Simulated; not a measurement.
# N2Hf8H2, r2SCAN: a self-consistent calculation at fixed positions

Program: an electronic-structure code (development build), plane waves with its own PAW datasets. The cell is a known structure type with other elements put in, at an estimated volume. It was generated, and needn't be a real material.

## Input

Lengths are in Å, energies in eV and positions fractional. Keys for the starting density, mixing and convergence are left out.

```yaml
crystal:
  lattice:
    - [0.0, 5.66385, 0.0]
    - [5.66385, 0.0, 0.0]
    - [2.831925, 2.831925, -5.735802]
  atoms:
    - { symbol: "N", position: [0.875, 0.625, 0.75] }
    - { symbol: "N", position: [0.125, 0.375, 0.25] }
    - { symbol: Hf, position: [0.8263, 0.9759, 0.4362] }
    - { symbol: Hf, position: [0.4759, 0.7375, 0.9362] }
    - { symbol: Hf, position: [0.2375, 0.5879, 0.4362] }
    - { symbol: Hf, position: [0.0879, 0.3263, 0.9362] }
    - { symbol: Hf, position: [0.1737, 0.0241, 0.5638] }
    - { symbol: Hf, position: [0.5241, 0.2625, 0.0638] }
    - { symbol: Hf, position: [0.7625, 0.4121, 0.5638] }
    - { symbol: Hf, position: [0.9121, 0.6737, 0.0638] }
    - { symbol: H, position: [0.375, 0.125, 0.75] }
    - { symbol: H, position: [0.625, 0.875, 0.25] }
kpoints:
  mp_grid: { grid: [4, 4, 3], shift: [0.5, 0.5, 0.0] }
magnetization:
  spin_polarized: false
scf:
  occupations: { method: fermi_dirac }
  lower_state_search: "off"
hamiltonian:
  pseudopotentials: { kind: paw }
  xc: r2scan
basis:
  ecutwfc: 500
```

## Result

- Free energy: -126664.4097 eV per cell, -10555.3675 eV per atom (its zero depends on the PAW datasets)
- Energy extrapolated to zero smearing: -126664.2650 eV per cell
- Valence electrons: 220
- k-points at the start of the run: 24
- Spin: not polarised

Electrons near each atom are the smooth valence density's integral over a sphere (radii in Å: N 1.02, Hf 1.40, H 0.66). The spheres may overlap, only waves up to 11 Å⁻¹ are summed, and the values aren't ionic charges.

| Atom | Electrons |
|---|---|
| N 1 | 4.95 |
| N 2 | 4.95 |
| Hf 3 | 24.28 |
| Hf 4 | 24.28 |
| Hf 5 | 24.28 |
| Hf 6 | 24.28 |
| Hf 7 | 24.28 |
| Hf 8 | 24.28 |
| Hf 9 | 24.28 |
| Hf 10 | 24.28 |
| H 11 | 0.61 |
| H 12 | 0.61 |

Long-wave Fourier components of the smooth valence density, as its integral over the cell times exp(-iG·r), in electrons:

| h k l | d, Å | Re | Im |
|---|---|---|---|
| 0 1 0 | 5.079 | -22.8 | 0.00 |
| 0 1 1 | 5.079 | -22.8 | 0.00 |
| 1 0 0 | 5.079 | 22.8 | 0.00 |
| 1 0 1 | 5.079 | -22.8 | 0.00 |
| 1 1 0 | 3.284 | -2.88 | 0.00 |
| 1 1 2 | 3.284 | 2.88 | 0.00 |
| 1 -1 1 | 3.284 | 2.88 | 0.00 |
| 1 -1 -1 | 3.284 | -2.89 | 0.00 |
| 0 1 2 | 3.169 | -26.7 | 0.00 |
| 0 1 -1 | 3.169 | -26.7 | 0.00 |
| 1 0 2 | 3.169 | 26.7 | 0.00 |
| 1 0 -1 | 3.169 | -26.7 | 0.00 |
| 0 0 2 | 2.868 | 85.9 | 0.00 |
| 0 2 1 | 2.832 | -99.9 | 0.00 |

This state isn't known to be the ground state.
